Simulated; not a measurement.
# Rh2V2, a composed functional: a self-consistent calculation at fixed positions

Program: an electronic-structure code (development build), plane waves with its own PAW datasets. The cell is strained, with displaced atoms. It was generated, and needn't be a real material.

## Input

Lengths are in Å, energies in eV and positions fractional. Keys for the starting density, mixing and convergence are left out.

```yaml
crystal:
  lattice:
    - [2.864754, -0.012624, -3.619056]
    - [0.021659, 2.803725, 0.026215]
    - [2.79046, 0.055942, 3.562246]
  atoms:
    - { symbol: Rh, position: [0.982597, 0.048199, 0.97939] }
    - { symbol: Rh, position: [0.53845, 0.919428, 0.512446] }
    - { symbol: V, position: [0.015458, 0.463993, 0.490646] }
    - { symbol: V, position: [0.535385, 0.496214, 0.945608] }
kpoints:
  mp_grid: { grid: [3, 4, 3], shift: [0, 0, 0] }
magnetization:
  spin_polarized: false
scf:
  occupations: { method: fermi_dirac, width: 0.0113 }
hamiltonian:
  pseudopotentials: { kind: paw }
  xc:
    exchange: pbe
    correlation: pbe
    exx: { coeff: 0.298, omega: 0.309 }
basis:
  ecutwfc: 420
```

## Result

The hybrid ran on the mesh above. Its free energy and density were then corrected to a 4×6×4 mesh, by adding the change that a PBE run showed between the two meshes.

- Free energy: -18632.5098 eV per cell, -4658.1275 eV per atom (its zero depends on the PAW datasets)
- Valence electrons: 60
- k-points at the start of the run: 19
- Spin: not polarised

Electrons near each atom are the smooth valence density's integral over a sphere (radii in Å: Rh 1.40, V 1.40). The spheres may overlap, only waves up to 11 Å⁻¹ are summed, and the values aren't ionic charges.

| Atom | Electrons |
|---|---|
| Rh 1 | 16.58 |
| Rh 2 | 16.62 |
| V 3 | 12.27 |
| V 4 | 12.52 |

Long-wave Fourier components of the smooth valence density, as the integral over the cell of the density times exp(-iG·r), in electrons:

| h k l | d, Å | Re | Im |
|---|---|---|---|
| 1 0 0 | 4.487 | 0.53 | 6.07 |
| 0 0 1 | 4.398 | -0.65 | 5.70 |
| 1 0 -1 | 3.590 | 7.18 | 4.25 |
| 1 0 1 | 2.827 | 3.86 | -1.44 |
| 0 1 0 | 2.803 | 2.99 | -0.06 |
| 0 1 1 | 2.390 | 0.80 | -5.55 |
| 1 1 0 | 2.378 | 0.07 | -6.07 |
| 1 -1 0 | 2.377 | 1.71 | 9.68 |
| 0 1 -1 | 2.339 | 0.84 | -4.86 |
| 2 0 0 | 2.244 | 26.4 | -5.88 |
| 1 -1 -1 | 2.230 | 24.6 | -8.52 |
| 2 0 -1 | 2.220 | -1.14 | 0.76 |
| 0 0 2 | 2.199 | 25.8 | 5.42 |
| 1 1 -1 | 2.189 | 25.8 | -2.60 |

This state isn't known to be the ground state.
